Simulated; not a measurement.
# Tl3Se3As, a composed functional: a self-consistent calculation at fixed positions

Program: an electronic-structure code (development build), plane waves with its own PAW datasets. The cell is a crystal's, with a point defect. It was generated, and needn't be a real material. It carries a charge of -1 e.

## Input

Lengths are in Å, energies in eV and positions fractional. Keys for the starting density, mixing and convergence are left out.

```yaml
crystal:
  lattice:
    - [4.665445, 2.801055, 2.167097]
    - [-4.740334, 2.818988, 2.301781]
    - [-0.021914, -5.704848, 2.336611]
  atoms:
    - { symbol: Tl, position: [0.20701, 0.206972, 0.593003] }
    - { symbol: Tl, position: [0.584631, 0.204195, 0.20873] }
    - { symbol: Se, position: [0.205343, 0.593671, 0.203542] }
    - { symbol: Se, position: [0.656071, 0.657281, 0.037138] }
    - { symbol: Se, position: [0.037079, 0.658367, 0.658366] }
    - { symbol: Tl, position: [0.654549, 0.037859, 0.659383] }
    - { symbol: As, position: [0.747246, 0.743515, 0.755802] }
kpoints:
  mp_grid: { grid: [4, 4, 4], shift: [0.5, 0.0, 0.5] }
magnetization:
  spin_polarized: false
scf:
  occupations: { method: fermi_dirac }
  lower_state_search: "off"
hamiltonian:
  pseudopotentials: { kind: paw }
  xc: { exchange: r2scan, correlation: pbesol }
total_charge: -1
basis:
  ecutwfc: 500
```

## Result

- Free energy: -55728.4064 eV per cell, -7961.2009 eV per atom (its zero depends on the PAW datasets)
- Energy extrapolated to zero smearing: -55728.3412 eV per cell
- Valence electrons: 103
- k-points at the start of the run: 32
- Spin: not polarised

Electrons near each atom are the smooth valence density's integral over a sphere (radii in Å: Tl 1.40, Se 1.40, As 1.40). The spheres may overlap, only waves up to 11 Å⁻¹ are summed, and the values aren't ionic charges.

| Atom | Electrons |
|---|---|
| Tl 1 | 11.28 |
| Tl 2 | 11.26 |
| Se 3 | 14.95 |
| Se 4 | 15.34 |
| Se 5 | 15.37 |
| Tl 6 | 11.68 |
| As 7 | 15.19 |

Long-wave Fourier components of the smooth valence density, as the integral over the cell of the density times exp(-iG·r), in electrons:

| h k l | d, Å | Re | Im |
|---|---|---|---|
| 0 0 1 | 5.379 | -1.07 | 12.4 |
| 0 1 0 | 5.281 | -11.8 | 21.8 |
| 1 0 0 | 5.147 | -2.39 | 11.5 |
| 0 1 -1 | 4.868 | 0.88 | 1.52 |
| 1 0 -1 | 4.850 | 1.88 | 0.21 |
| 1 -1 0 | 4.701 | 1.12 | -0.87 |
| 1 -1 -1 | 3.575 | 4.35 | -12.4 |
| 1 1 -1 | 3.569 | 3.02 | 12.7 |
| 1 -1 1 | 3.505 | 13.9 | 17.4 |
| 0 1 1 | 3.184 | -22.0 | 21.3 |
| 1 1 0 | 3.132 | -22.0 | 20.4 |
| 1 0 1 | 3.130 | -26.1 | 22.3 |
| 1 0 -2 | 2.931 | -0.78 | 3.69 |
| 0 1 -2 | 2.915 | -2.90 | -11.1 |

This state isn't known to be the ground state.
